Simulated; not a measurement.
# Rb2Br6W, r2SCAN +U: a self-consistent calculation at fixed positions

Program: an electronic-structure code (development build), plane waves with its own PAW datasets. The cell is a known structure type with other elements put in, then strained and with its atoms displaced. It was generated, and needn't be a real material.

## Input

Lengths are in Å, energies in eV and positions fractional. Keys for the starting density, mixing and convergence are left out.

```yaml
crystal:
  lattice:
    - [0.086063, 5.241627, 5.362042]
    - [5.346172, 0.024733, 5.423372]
    - [5.359907, 5.316691, 0.010998]
  atoms:
    - { symbol: Rb, position: [0.298477, 0.238494, 0.233771] }
    - { symbol: Rb, position: [0.742654, 0.791199, 0.751645] }
    - { symbol: Br, position: [0.724285, 0.223387, 0.24226] }
    - { symbol: Br, position: [0.24186, 0.735976, 0.288496] }
    - { symbol: Br, position: [0.217781, 0.773361, 0.72716] }
    - { symbol: Br, position: [0.792223, 0.257158, 0.762188] }
    - { symbol: Br, position: [0.259034, 0.254281, 0.714597] }
    - { symbol: Br, position: [0.770974, 0.746345, 0.216429] }
    - { symbol: W, position: [0.001623, 0.994342, 0.000815] }
kpoints:
  mp_grid: { grid: [3, 3, 3], shift: [0.0, 0.5, 0.5] }
magnetization:
  spin_polarized: false
scf:
  occupations: { method: fermi_dirac, width: 0.0443 }
  lower_state_search: "off"
hamiltonian:
  pseudopotentials: { kind: paw }
  xc: r2scan
  hubbard: { projectors: atomic, sites: [{ species: W, l: d, u_eff: 2.06 }] }
basis:
  ecutwfc: 500
```

## Result

- Free energy: -33717.6667 eV per cell, -3746.4074 eV per atom (its zero depends on the PAW datasets)
- Energy extrapolated to zero smearing: -33717.6658 eV per cell
- Valence electrons: 74
- k-points at the start of the run: 14
- Spin: not polarised

Electrons near each atom are the smooth valence density's integral over a sphere (radii in Å: Rb 1.40, Br 1.40, W 1.40). The spheres may overlap, only waves up to 11 Å⁻¹ are summed, and the values aren't ionic charges.

| Atom | Electrons |
|---|---|
| Rb 1 | 7.45 |
| Rb 2 | 7.44 |
| Br 3 | 6.17 |
| Br 4 | 6.06 |
| Br 5 | 6.10 |
| Br 6 | 6.22 |
| Br 7 | 6.08 |
| Br 8 | 6.11 |
| W 9 | 12.12 |

Eigenvalues of the Hubbard occupation matrices (for one spin):

- W 9 5d: 0.33 0.35 0.62 0.66 0.97

Long-wave Fourier components of the smooth valence density, as its integral over the cell times exp(-iG·r), in electrons:

| h k l | d, Å | Re | Im |
|---|---|---|---|
| 1 1 1 | 6.191 | 13.7 | 0.21 |
| 0 0 1 | 6.174 | 10.9 | 0.07 |
| 0 1 0 | 6.151 | 14.7 | 0.22 |
| 1 0 0 | 6.058 | 11.5 | -0.10 |
| 1 1 0 | 5.387 | 7.98 | 5.45 |
| 0 1 1 | 5.309 | 8.34 | 0.65 |
| 1 0 1 | 5.266 | 8.32 | 7.93 |
| 1 2 1 | 3.807 | 11.1 | -7.34 |
| 0 1 -1 | 3.784 | 11.5 | -1.48 |
| 1 1 2 | 3.775 | 12.2 | 1.55 |
| 1 0 -1 | 3.756 | 10.9 | 0.36 |
| 2 1 1 | 3.748 | 10.6 | 2.93 |
| 1 -1 0 | 3.704 | 10.8 | -1.77 |
| 1 2 0 | 3.252 | 6.63 | 1.41 |

This state isn't known to be the ground state.
